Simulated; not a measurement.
# Ge2Nd2O8, PBE: a self-consistent calculation at fixed positions

Program: an electronic-structure code (development build), plane waves with its own PAW datasets. The cell is a known structure type with other elements put in, then strained and with its atoms displaced. It was generated, and needn't be a real material.

## Input

Lengths are in Å, energies in eV and positions fractional. Keys for the starting density, mixing and convergence are left out.

```yaml
crystal:
  lattice:
    - [0.011204, 5.152746, -0.011102]
    - [5.168997, 0.011204, 0.008096]
    - [2.581162, 2.594232, -5.752052]
  atoms:
    - { symbol: Ge, position: [0.025815, 0.009486, 0.975329] }
    - { symbol: Ge, position: [0.767235, 0.276265, 0.507765] }
    - { symbol: Nd, position: [0.488025, 0.509628, 0.004043] }
    - { symbol: Nd, position: [0.273422, 0.77464, 0.469969] }
    - { symbol: O, position: [0.185912, 0.396246, 0.839098] }
    - { symbol: O, position: [0.048942, 0.256588, 0.360306] }
    - { symbol: O, position: [0.970115, 0.81378, 0.815838] }
    - { symbol: O, position: [0.578277, 0.436393, 0.381515] }
    - { symbol: O, position: [0.520684, 0.89997, 0.653598] }
    - { symbol: O, position: [0.635944, 0.000616, 0.172306] }
    - { symbol: O, position: [0.790044, 0.446326, 0.645686] }
    - { symbol: O, position: [0.202662, 0.820236, 0.137463] }
kpoints:
  mp_grid: { grid: [4, 4, 3], shift: [0.0, 0.5, 0.5] }
magnetization:
  spin_polarized: false
scf:
  occupations: { method: fermi_dirac }
  lower_state_search: "off"
hamiltonian:
  pseudopotentials: { kind: paw }
  xc: pbe
basis:
  ecutwfc: 420
```

## Result

- Free energy: -27790.2686 eV per cell, -2315.8557 eV per atom (its zero depends on the PAW datasets)
- Energy extrapolated to zero smearing: -27789.7712 eV per cell
- Valence electrons: 104
- k-points at the start of the run: 24
- Spin: not polarised

Electrons near each atom are the smooth valence density's integral over a sphere (radii in Å: Ge 1.40, Nd 1.40, O 0.95). The spheres may overlap, only waves up to 11 Å⁻¹ are summed, and the values aren't ionic charges.

| Atom | Electrons |
|---|---|
| Ge 1 | 14.15 |
| Ge 2 | 17.58 |
| Nd 3 | 11.34 |
| Nd 4 | 11.57 |
| O 5 | 5.62 |
| O 6 | 6.09 |
| O 7 | 5.64 |
| O 8 | 5.89 |
| O 9 | 5.60 |
| O 10 | 5.67 |
| O 11 | 5.92 |
| O 12 | 5.77 |

Long-wave Fourier components of the smooth valence density, as its integral over the cell times exp(-iG·r), in electrons:

| h k l | d, Å | Re | Im |
|---|---|---|---|
| 0 0 1 | 5.750 | -2.92 | 1.78 |
| 0 1 0 | 4.720 | 0.85 | -1.42 |
| 1 0 1 | 4.710 | 3.35 | -5.87 |
| 0 1 1 | 4.709 | 6.67 | 6.06 |
| 1 0 0 | 4.695 | 3.30 | 1.07 |
| 1 1 1 | 3.657 | -1.81 | 6.90 |
| 1 -1 0 | 3.641 | -5.03 | 0.65 |
| 1 1 2 | 3.087 | 31.0 | -3.97 |
| 1 1 0 | 3.085 | 29.6 | -8.74 |
| 0 1 -1 | 3.084 | 11.7 | 12.5 |
| 1 -1 1 | 3.084 | 32.8 | 4.27 |
| 1 0 2 | 3.082 | 9.82 | 12.7 |
| 0 1 2 | 3.075 | 6.58 | -13.1 |
| 1 0 -1 | 3.069 | 9.53 | -17.6 |

This state isn't known to be the ground state.
